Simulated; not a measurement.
# Cd2Au2, PBEsol: a self-consistent calculation at fixed positions

Program: an electronic-structure code (development build), plane waves with its own PAW datasets. The cell is strained, with displaced atoms. It was generated, and needn't be a real material.

## Input

Lengths are in Å, energies in eV and positions fractional. Keys for the starting density, mixing and convergence are left out.

```yaml
crystal:
  lattice:
    - [4.941233, -0.043342, 0.046804]
    - [-0.028691, 3.191856, 0.004035]
    - [0.047785, 0.006223, 5.008279]
  atoms:
    - { symbol: Cd, position: [0.24359, 0.997587, 0.329971] }
    - { symbol: Cd, position: [0.746211, 0.988917, 0.682998] }
    - { symbol: Au, position: [0.246479, 0.48421, 0.820187] }
    - { symbol: Au, position: [0.750384, 0.508908, 0.186329] }
kpoints:
  mp_grid: { grid: [4, 6, 4], shift: [0.5, 0.5, 0.0] }
magnetization:
  spin_polarized: false
scf:
  occupations: { method: gaussian, width: 0.065 }
  lower_state_search: "off"
hamiltonian:
  pseudopotentials: { kind: paw }
  xc: pbesol
basis:
  ecutwfc: 420
```

## Result

- Free energy: -42382.8445 eV per cell, -10595.7111 eV per atom (its zero depends on the PAW datasets)
- Energy extrapolated to zero smearing: -42382.8442 eV per cell
- Valence electrons: 78
- k-points at the start of the run: 48
- Spin: not polarised

Electrons near each atom are the smooth valence density's integral over a sphere (radii in Å: Cd 1.40, Au 1.40). The spheres may overlap, only waves up to 11 Å⁻¹ are summed, and the values aren't ionic charges.

| Atom | Electrons |
|---|---|
| Cd 1 | 18.71 |
| Cd 2 | 18.71 |
| Au 3 | 17.76 |
| Au 4 | 17.75 |

Long-wave Fourier components of the smooth valence density, as its integral over the cell times exp(-iG·r), in electrons:

| h k l | d, Å | Re | Im |
|---|---|---|---|
| 0 0 1 | 5.008 | -2.26 | 0.35 |
| 1 0 0 | 4.940 | 0.67 | 0.01 |
| 1 0 1 | 3.551 | -2.20 | -0.03 |
| 1 0 -1 | 3.484 | 2.23 | 1.19 |
| 0 1 0 | 3.192 | 3.36 | 0.66 |
| 1 -1 0 | 2.703 | 2.27 | -0.03 |
| 0 1 1 | 2.695 | -18.7 | -0.03 |
| 0 1 -1 | 2.688 | -20.4 | -1.29 |
| 1 1 0 | 2.659 | -2.33 | -0.09 |
| 0 0 2 | 2.504 | -26.9 | 1.67 |
| 2 0 0 | 2.470 | -42.0 | -1.85 |
| 1 -1 1 | 2.386 | -36.5 | 1.56 |
| 1 -1 -1 | 2.370 | 36.5 | 0.74 |
| 1 1 1 | 2.361 | -36.6 | -0.85 |

This state isn't known to be the ground state.
